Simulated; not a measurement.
# I2O2Cl2, PBE0: a self-consistent calculation at fixed positions

Program: an electronic-structure code (development build), plane waves with its own PAW datasets. The cell is strained, with displaced atoms. It was generated, and needn't be a real material.

## Input

Lengths are in Å, energies in eV and positions fractional. Keys for the starting density, mixing and convergence are left out.

```yaml
crystal:
  lattice:
    - [3.955766, 0.002482, 0.015558]
    - [0.002151, 3.43266, 0.007286]
    - [0.030925, 0.01671, 7.85347]
  atoms:
    - { symbol: I, position: [0.970769, 0.488534, 0.134407] }
    - { symbol: I, position: [0.47517, 0.06344, 0.87116] }
    - { symbol: O, position: [0.970175, 0.997568, 0.977836] }
    - { symbol: O, position: [0.533129, 0.411913, 0.037356] }
    - { symbol: Cl, position: [0.963383, 0.971337, 0.326504] }
    - { symbol: Cl, position: [0.477435, 0.484122, 0.66069] }
kpoints:
  mp_grid: { grid: [3, 3, 1], shift: [0, 0, 0] }
magnetization:
  spin_polarized: false
scf:
  occupations: { method: gaussian, width: 0.0378 }
hamiltonian:
  pseudopotentials: { kind: paw }
  xc: pbe0
basis:
  ecutwfc: 420
```

## Result

The hybrid ran on the mesh above. Its free energy and density were then corrected to a 5×5×3 mesh, by adding the change that a PBE run showed between the two meshes.

- Free energy: -18312.2123 eV per cell, -3052.0354 eV per atom (its zero depends on the PAW datasets)
- Valence electrons: 60
- k-points at the start of the run: 5
- Spin: not polarised

Electrons near each atom are the smooth valence density's integral over a sphere (radii in Å: I 1.40, O 0.95, Cl 1.28). The spheres may overlap, only waves up to 11 Å⁻¹ are summed, and the values aren't ionic charges.

| Atom | Electrons |
|---|---|
| I 1 | 15.73 |
| I 2 | 15.88 |
| O 3 | 5.85 |
| O 4 | 6.02 |
| Cl 5 | 6.54 |
| Cl 6 | 6.45 |

Long-wave Fourier components of the smooth valence density, as its integral over the cell times exp(-iG·r), in electrons:

| h k l | d, Å | Re | Im |
|---|---|---|---|
| 0 0 1 | 7.853 | 25.8 | -1.14 |
| 1 0 0 | 3.956 | -0.06 | 2.70 |
| 0 0 2 | 3.927 | 2.57 | -1.16 |
| 1 0 1 | 3.544 | 4.42 | -20.0 |
| 1 0 -1 | 3.522 | -4.18 | 23.5 |
| 0 1 0 | 3.433 | -0.15 | -7.15 |
| 0 1 1 | 3.150 | 3.43 | 4.35 |
| 0 1 -1 | 3.140 | -1.91 | -15.5 |
| 1 0 2 | 2.798 | 1.64 | -9.03 |
| 1 0 -2 | 2.776 | -3.06 | 11.1 |
| 0 0 3 | 2.618 | -1.60 | 0.49 |
| 1 1 0 | 2.594 | -4.14 | 3.82 |
| 1 -1 0 | 2.591 | -3.72 | -7.36 |
| 0 1 2 | 2.590 | 2.17 | 22.5 |

This state isn't known to be the ground state.
